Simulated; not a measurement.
# NiI2, PBE: a self-consistent calculation at fixed positions

Program: an electronic-structure code (development build), plane waves with its own PAW datasets. The cell is a known structure type with other elements put in, then strained and with its atoms displaced. It was generated, and needn't be a real material.

## Input

Lengths are in Å, energies in eV and positions fractional. Keys for the starting density, mixing and convergence are left out.

```yaml
crystal:
  lattice:
    - [1.878884, 3.401267, 0.096058]
    - [-2.052626, 3.501577, 4.3e-05]
    - [0.161237, 0.093174, 6.701511]
  atoms:
    - { symbol: Ni, position: [0.973411, 0.972636, 0.031421] }
    - { symbol: I, position: [0.28793, 0.341582, 0.235543] }
    - { symbol: I, position: [0.621988, 0.634239, 0.749082] }
kpoints:
  mp_grid: { grid: [5, 5, 3], shift: [0.0, 0.5, 0.0] }
magnetization:
  spin_polarized: false
scf:
  occupations: { method: fermi_dirac }
  lower_state_search: "off"
hamiltonian:
  pseudopotentials: { kind: paw }
  xc: pbe
basis:
  ecutwfc: 420
```

## Result

- Free energy: -20865.4321 eV per cell, -6955.1440 eV per atom (its zero depends on the PAW datasets)
- Energy extrapolated to zero smearing: -20865.3444 eV per cell
- Valence electrons: 52
- k-points at the start of the run: 38
- Spin: not polarised

Electrons near each atom are the smooth valence density's integral over a sphere (radii in Å: Ni 1.38, I 1.40). The spheres may overlap, only waves up to 11 Å⁻¹ are summed, and the values aren't ionic charges.

| Atom | Electrons |
|---|---|
| Ni 1 | 17.25 |
| I 2 | 15.09 |
| I 3 | 15.02 |

Long-wave Fourier components of the smooth valence density, as its integral over the cell times exp(-iG·r), in electrons:

| h k l | d, Å | Re | Im |
|---|---|---|---|
| 0 0 1 | 6.693 | 17.8 | -3.18 |
| 0 1 0 | 3.489 | 0.54 | 1.43 |
| 1 1 0 | 3.447 | 5.42 | 1.74 |
| 0 0 2 | 3.347 | -8.68 | -7.63 |
| 1 0 0 | 3.337 | 3.49 | -0.70 |
| 0 1 -1 | 3.131 | 28.9 | 5.47 |
| 1 1 1 | 3.102 | 30.8 | 9.33 |
| 0 1 1 | 3.058 | -3.03 | -2.44 |
| 1 0 1 | 3.056 | -3.52 | -6.36 |
| 1 1 -1 | 3.028 | -6.46 | 1.15 |
| 1 0 -1 | 2.921 | 28.7 | 8.68 |
| 0 1 -2 | 2.451 | 21.3 | 6.36 |
| 1 1 2 | 2.438 | 18.9 | 2.63 |
| 1 0 2 | 2.433 | 18.2 | -0.20 |

This state isn't known to be the ground state.
